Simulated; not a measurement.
# Rh3F8Se, PBE: a self-consistent calculation at fixed positions

Program: an electronic-structure code (development build), plane waves with its own PAW datasets. The cell is a crystal's, with a point defect. It was generated, and needn't be a real material.

## Input

Lengths are in Å, energies in eV and positions fractional. Keys for the starting density, mixing and convergence are left out.

```yaml
crystal:
  lattice:
    - [2.606084, 4.529659, -0.000521]
    - [-2.596493, 4.524122, 0.00159]
    - [-0.002945, 0.000861, 7.261804]
  atoms:
    - { symbol: Rh, position: [0.979594, 0.029934, 0.996421] }
    - { symbol: Rh, position: [0.318465, 0.329288, 0.668586] }
    - { symbol: Rh, position: [0.704443, 0.645505, 0.334528] }
    - { symbol: F, position: [0.676644, 0.012069, 0.520132] }
    - { symbol: Se, position: [0.321796, 0.68655, 0.50884] }
    - { symbol: F, position: [0.044724, 0.322531, 0.503447] }
    - { symbol: F, position: [0.160245, 0.676144, 0.172268] }
    - { symbol: F, position: [0.18734, 0.157587, 0.166015] }
    - { symbol: F, position: [0.659161, 0.15909, 0.185471] }
    - { symbol: F, position: [0.833678, 0.323056, 0.830308] }
    - { symbol: F, position: [0.37197, 0.814035, 0.82934] }
    - { symbol: F, position: [0.845211, 0.812823, 0.829231] }
kpoints:
  mp_grid: { grid: [4, 4, 3], shift: [0.0, 0.0, 0.5] }
magnetization:
  spin_polarized: false
scf:
  occupations: { method: fermi_dirac }
  lower_state_search: "off"
hamiltonian:
  pseudopotentials: { kind: paw }
  xc: pbe
basis:
  ecutwfc: 420
```

## Result

- Free energy: -31133.4381 eV per cell, -2594.4532 eV per atom (its zero depends on the PAW datasets)
- Energy extrapolated to zero smearing: -31133.2978 eV per cell
- Valence electrons: 123
- k-points at the start of the run: 26
- Spin: not polarised

Electrons near each atom are the smooth valence density's integral over a sphere (radii in Å: Rh 1.40, F 0.96, Se 1.40). The spheres may overlap, only waves up to 11 Å⁻¹ are summed, and the values aren't ionic charges.

| Atom | Electrons |
|---|---|
| Rh 1 | 16.66 |
| Rh 2 | 16.21 |
| Rh 3 | 15.79 |
| F 4 | 6.61 |
| Se 5 | 15.04 |
| F 6 | 6.71 |
| F 7 | 6.62 |
| F 8 | 6.63 |
| F 9 | 6.61 |
| F 10 | 6.74 |
| F 11 | 6.59 |
| F 12 | 6.62 |

Long-wave Fourier components of the smooth valence density, as its integral over the cell times exp(-iG·r), in electrons:

| h k l | d, Å | Re | Im |
|---|---|---|---|
| 0 0 1 | 7.262 | -9.12 | 2.01 |
| 1 1 0 | 4.527 | 8.75 | -0.23 |
| 1 0 0 | 4.515 | 5.98 | -5.14 |
| 0 1 0 | 4.507 | 3.03 | 3.38 |
| 1 1 1 | 3.842 | 7.70 | -1.20 |
| 1 1 -1 | 3.841 | 23.4 | -1.87 |
| 1 0 -1 | 3.835 | 11.1 | 9.43 |
| 1 0 1 | 3.833 | 31.5 | 6.41 |
| 0 1 1 | 3.831 | 31.1 | -6.31 |
| 0 1 -1 | 3.828 | 14.8 | -6.97 |
| 0 0 2 | 3.631 | 3.57 | -1.70 |
| 1 1 2 | 2.833 | 40.9 | -1.22 |
| 1 1 -2 | 2.832 | -4.88 | -2.06 |
| 1 0 -2 | 2.830 | 35.4 | -7.66 |

This state isn't known to be the ground state.
